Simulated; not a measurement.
# Li2SnAg, PBE: a self-consistent calculation at fixed positions

Program: an electronic-structure code (development build), plane waves with its own PAW datasets. The cell is strained, with displaced atoms. It was generated, and needn't be a real material.

## Input

Lengths are in Å, energies in eV and positions fractional. Keys for the starting density, mixing and convergence are left out.

```yaml
crystal:
  lattice:
    - [-0.139492, 3.369607, 3.377954]
    - [3.241833, -0.023472, 3.261935]
    - [3.335241, 3.346995, -0.11688]
  atoms:
    - { symbol: Li, position: [0.285143, 0.293001, 0.150528] }
    - { symbol: Li, position: [0.731348, 0.738362, 0.751616] }
    - { symbol: Sn, position: [0.503898, 0.479413, 0.555321] }
    - { symbol: Ag, position: [0.004618, 0.999878, 0.02642] }
kpoints:
  mp_grid: { grid: [5, 5, 5], shift: [0.5, 0.5, 0.0] }
magnetization:
  spin_polarized: false
scf:
  occupations: { method: fermi_dirac }
  lower_state_search: "off"
hamiltonian:
  pseudopotentials: { kind: paw }
  xc: pbe
basis:
  ecutwfc: 420
```

## Result

- Free energy: -14024.7359 eV per cell, -3506.1840 eV per atom (its zero depends on the PAW datasets)
- Energy extrapolated to zero smearing: -14024.7050 eV per cell
- Valence electrons: 39
- k-points at the start of the run: 63
- Spin: not polarised

Electrons near each atom are the smooth valence density's integral over a sphere (radii in Å: Li 1.40, Sn 1.40, Ag 1.40). The spheres may overlap, only waves up to 11 Å⁻¹ are summed, and the values aren't ionic charges.

| Atom | Electrons |
|---|---|
| Li 1 | 2.88 |
| Li 2 | 2.76 |
| Sn 3 | 12.21 |
| Ag 4 | 17.94 |

Long-wave Fourier components of the smooth valence density, as the integral over the cell of the density times exp(-iG·r), in electrons:

| h k l | d, Å | Re | Im |
|---|---|---|---|
| 1 0 0 | 3.996 | 4.13 | -0.15 |
| 0 0 1 | 3.960 | 6.59 | 1.36 |
| 0 1 0 | 3.817 | 4.20 | -1.18 |
| 1 1 1 | 3.781 | 4.96 | -0.46 |
| 1 1 0 | 3.372 | 18.9 | 1.11 |
| 1 0 1 | 3.370 | 17.9 | -6.92 |
| 0 1 1 | 3.352 | 18.3 | -5.00 |
| 1 0 -1 | 2.464 | 19.6 | 2.57 |
| 1 -1 0 | 2.393 | 20.0 | -1.15 |
| 0 1 -1 | 2.385 | 18.5 | 3.55 |
| 2 1 1 | 2.382 | 19.4 | -3.65 |
| 1 1 2 | 2.360 | 17.5 | -5.76 |
| 1 2 1 | 2.299 | 19.0 | -2.43 |
| 2 1 0 | 2.074 | 4.78 | -1.25 |

This state isn't known to be the ground state.
